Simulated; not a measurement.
# Mo, PBE: a self-consistent calculation at fixed positions

Program: an electronic-structure code (development build), plane waves with its own PAW datasets. The system is an isolated atom, molecule or cluster in a periodic box.

## Input

Lengths are in Å, energies in eV and positions fractional. Keys for the starting density, mixing and convergence are left out.

```yaml
crystal:
  lattice:
    - [10.207199, 0.0, 0.0]
    - [0.0, 9.926997, 0.0]
    - [0.0, 0.0, 10.074388]
  atoms:
    - { symbol: Mo, position: [0.5, 0.5, 0.5], spin: 6.0 }
kpoints:
  mp_grid: { grid: [1, 1, 1], shift: [0.0, 0.0, 0.0] }
magnetization:
  spin_polarized: true
scf:
  occupations: { method: fermi_dirac }
hamiltonian:
  pseudopotentials: { kind: paw }
  xc: pbe
basis:
  ecutwfc: 420
```

## Result

- Free energy: -4949.7179 eV per cell, -4949.7179 eV per atom (its zero depends on the PAW datasets)
- Energy extrapolated to zero smearing: -4949.7179 eV per cell
- Valence electrons: 14
- k-points at the start of the run: 1
- Spin: collinear
- Total spin moment of the cell: about 6.0 μB

Electrons near each atom are the smooth valence density's integral over a sphere (radii in Å: Mo 1.40). The spheres may overlap, only waves up to 11 Å⁻¹ are summed, and the values aren't ionic charges. The spin moments are the program's own, from other spheres that don't overlap.

| Atom | Electrons | Spin moment, μB |
|---|---|---|
| Mo 1 | 12.23 | 5.99 |

Long-wave Fourier components of the smooth valence density, as its integral over the cell times exp(-iG·r), in electrons:

| h k l | d, Å | Re | Im |
|---|---|---|---|
| 1 0 0 | 10.207 | -13.1 | 0.00 |
| 0 0 1 | 10.074 | -13.1 | 0.00 |
| 0 1 0 | 9.927 | -13.1 | 0.00 |
| 1 0 1 | 7.170 | 12.4 | 0.00 |
| 1 0 -1 | 7.170 | 12.4 | 0.00 |
| 1 1 0 | 7.116 | 12.4 | 0.00 |
| 1 -1 0 | 7.116 | 12.4 | 0.00 |
| 0 1 1 | 7.071 | 12.3 | 0.00 |
| 0 1 -1 | 7.071 | 12.3 | 0.00 |
| 1 1 1 | 5.812 | -11.7 | 0.00 |
| 1 1 -1 | 5.812 | -11.7 | 0.00 |
| 1 -1 1 | 5.812 | -11.7 | 0.00 |
| 1 -1 -1 | 5.812 | -11.7 | 0.00 |
| 2 0 0 | 5.104 | 11.1 | 0.00 |

This state isn't known to be the ground state.
